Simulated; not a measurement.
# SnSe4Cu2Zn, r2SCAN +U: a self-consistent calculation at fixed positions

Program: an electronic-structure code (development build), plane waves with its own PAW datasets. The cell is a slab in vacuum. It was generated, and needn't be a real material.

## Input

Lengths are in Å, energies in eV and positions fractional. Keys for the starting density, mixing and convergence are left out.

```yaml
crystal:
  lattice:
    - [6.81457, 0.0, 0.0]
    - [2.345229, -5.337397, 0.0]
    - [0.0, 0.0, 16.647433]
  atoms:
    - { symbol: Sn, position: [0.259015, 0.419954, 0.211987] }
    - { symbol: Se, position: [0.55305, 0.466909, 0.249488] }
    - { symbol: Se, position: [0.958569, 0.781861, 0.179016] }
    - { symbol: Se, position: [0.357159, 0.107669, 0.083423] }
    - { symbol: Se, position: [0.802385, 0.321237, 0.022547] }
    - { symbol: Cu, position: [0.839471, 0.0773, 0.294931], spin: 1.0 }
    - { symbol: Cu, position: [0.655041, 0.694078, 0.143642], spin: 1.0 }
    - { symbol: Zn, position: [0.049206, 0.983784, 0.055107] }
kpoints:
  mp_grid: { grid: [3, 4, 1], shift: [0.0, 0.5, 0.0] }
magnetization:
  spin_polarized: true
scf:
  occupations: { method: gaussian, width: 0.292 }
hamiltonian:
  pseudopotentials: { kind: paw }
  xc: r2scan
  hubbard:
    projectors: all-electron-ortho-atomic
    sites: [{ species: Cu, l: d, u: 2.43, j: 0.77 }]
basis:
  ecutwfc: 500
```

## Result

- Free energy: -44536.0426 eV per cell, -5567.0053 eV per atom (its zero depends on the PAW datasets)
- Energy extrapolated to zero smearing: -44535.9801 eV per cell
- Valence electrons: 128
- k-points at the start of the run: 6
- Spin: collinear
- Total spin moment of the cell: about 0.0 μB

Electrons near each atom are the smooth valence density's integral over a sphere (radii in Å: Sn 1.40, Se 1.40, Cu 1.40, Zn 1.40). The spheres may overlap, only waves up to 11 Å⁻¹ are summed, and the values aren't ionic charges. The spin moments are the program's own, from other spheres that don't overlap.

| Atom | Electrons | Spin moment, μB |
|---|---|---|
| Sn 1 | 12.51 | -0.05 |
| Se 2 | 15.29 | -0.03 |
| Se 3 | 15.23 | -0.03 |
| Se 4 | 14.91 | 0.01 |
| Se 5 | 15.06 | 0.15 |
| Cu 6 | 18.15 | 0.00 |
| Cu 7 | 18.30 | 0.01 |
| Zn 8 | 11.45 | 0.01 |

Long-wave Fourier components of the smooth valence density, as its integral over the cell times exp(-iG·r), in electrons:

| h k l | d, Å | Re | Im |
|---|---|---|---|
| 0 0 1 | 16.647 | 57.0 | -90.1 |
| 0 0 2 | 8.324 | -24.8 | -50.3 |
| 1 0 0 | 6.239 | 4.84 | 25.4 |
| 1 0 1 | 5.842 | 20.9 | 5.52 |
| 1 0 -1 | 5.842 | -13.9 | 3.63 |
| 0 0 3 | 5.549 | -6.08 | 1.37 |
| 0 1 0 | 5.337 | 3.59 | -7.07 |
| 1 1 0 | 5.225 | 19.4 | 1.75 |
| 0 1 1 | 5.083 | 7.38 | 0.23 |
| 0 1 -1 | 5.083 | 0.75 | -4.97 |
| 1 0 2 | 4.992 | 3.40 | -3.48 |
| 1 0 -2 | 4.992 | 11.1 | -11.6 |
| 1 1 1 | 4.985 | 9.71 | -29.6 |
| 1 1 -1 | 4.985 | -18.1 | -4.19 |

This state isn't known to be the ground state.
